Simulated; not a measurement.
# LuSn3, r2SCAN: a self-consistent calculation at fixed positions

Program: an electronic-structure code (development build), plane waves with its own PAW datasets. The cell is a known structure type with other elements put in, at an estimated volume. It was generated, and needn't be a real material.

## Input

Lengths are in Å, energies in eV and positions fractional. Keys for the starting density, mixing and convergence are left out.

```yaml
crystal:
  lattice:
    - [4.56669, 0.0, 0.0]
    - [0.0, 4.56669, 0.0]
    - [0.0, 0.0, 4.56669]
  atoms:
    - { symbol: Lu, position: [0.0, 0.0, 0.0] }
    - { symbol: Sn, position: [0.0, 0.5, 0.5] }
    - { symbol: Sn, position: [0.5, 0.0, 0.5] }
    - { symbol: Sn, position: [0.5, 0.5, 0.0] }
kpoints:
  mp_grid: { grid: [4, 4, 4], shift: [0.0, 0.0, 0.0] }
magnetization:
  spin_polarized: false
scf:
  occupations: { method: gaussian, width: 0.0366 }
  lower_state_search: "off"
hamiltonian:
  pseudopotentials: { kind: paw }
  xc: r2scan
basis:
  ecutwfc: 500
```

## Result

- Free energy: -32860.6257 eV per cell, -8215.1564 eV per atom (its zero depends on the PAW datasets)
- Energy extrapolated to zero smearing: -32860.6222 eV per cell
- Valence electrons: 67
- k-points at the start of the run: 10
- Spin: not polarised

Electrons near each atom are the smooth valence density's integral over a sphere (radii in Å: Lu 1.40, Sn 1.40). The spheres may overlap, only waves up to 11 Å⁻¹ are summed, and the values aren't ionic charges.

| Atom | Electrons |
|---|---|
| Lu 1 | 22.85 |
| Sn 2 | 12.30 |
| Sn 3 | 12.30 |
| Sn 4 | 12.30 |

Long-wave Fourier components of the smooth valence density, as its integral over the cell times exp(-iG·r), in electrons:

| h k l | d, Å | Re | Im |
|---|---|---|---|
| 0 0 1 | 4.567 | 9.95 | 0.00 |
| 0 1 0 | 4.567 | 9.95 | 0.00 |
| 1 0 0 | 4.567 | 9.95 | 0.00 |
| 0 1 1 | 3.229 | 9.12 | 0.00 |
| 0 1 -1 | 3.229 | 9.12 | 0.00 |
| 1 0 1 | 3.229 | 9.12 | 0.00 |
| 1 0 -1 | 3.229 | 9.12 | 0.00 |
| 1 1 0 | 3.229 | 9.12 | 0.00 |
| 1 -1 0 | 3.229 | 9.12 | 0.00 |
| 1 1 1 | 2.637 | 37.4 | 0.00 |
| 1 1 -1 | 2.637 | 37.4 | 0.00 |
| 1 -1 1 | 2.637 | 37.4 | 0.00 |
| 1 -1 -1 | 2.637 | 37.4 | 0.00 |
| 0 0 2 | 2.283 | 32.6 | 0.00 |

This state isn't known to be the ground state.
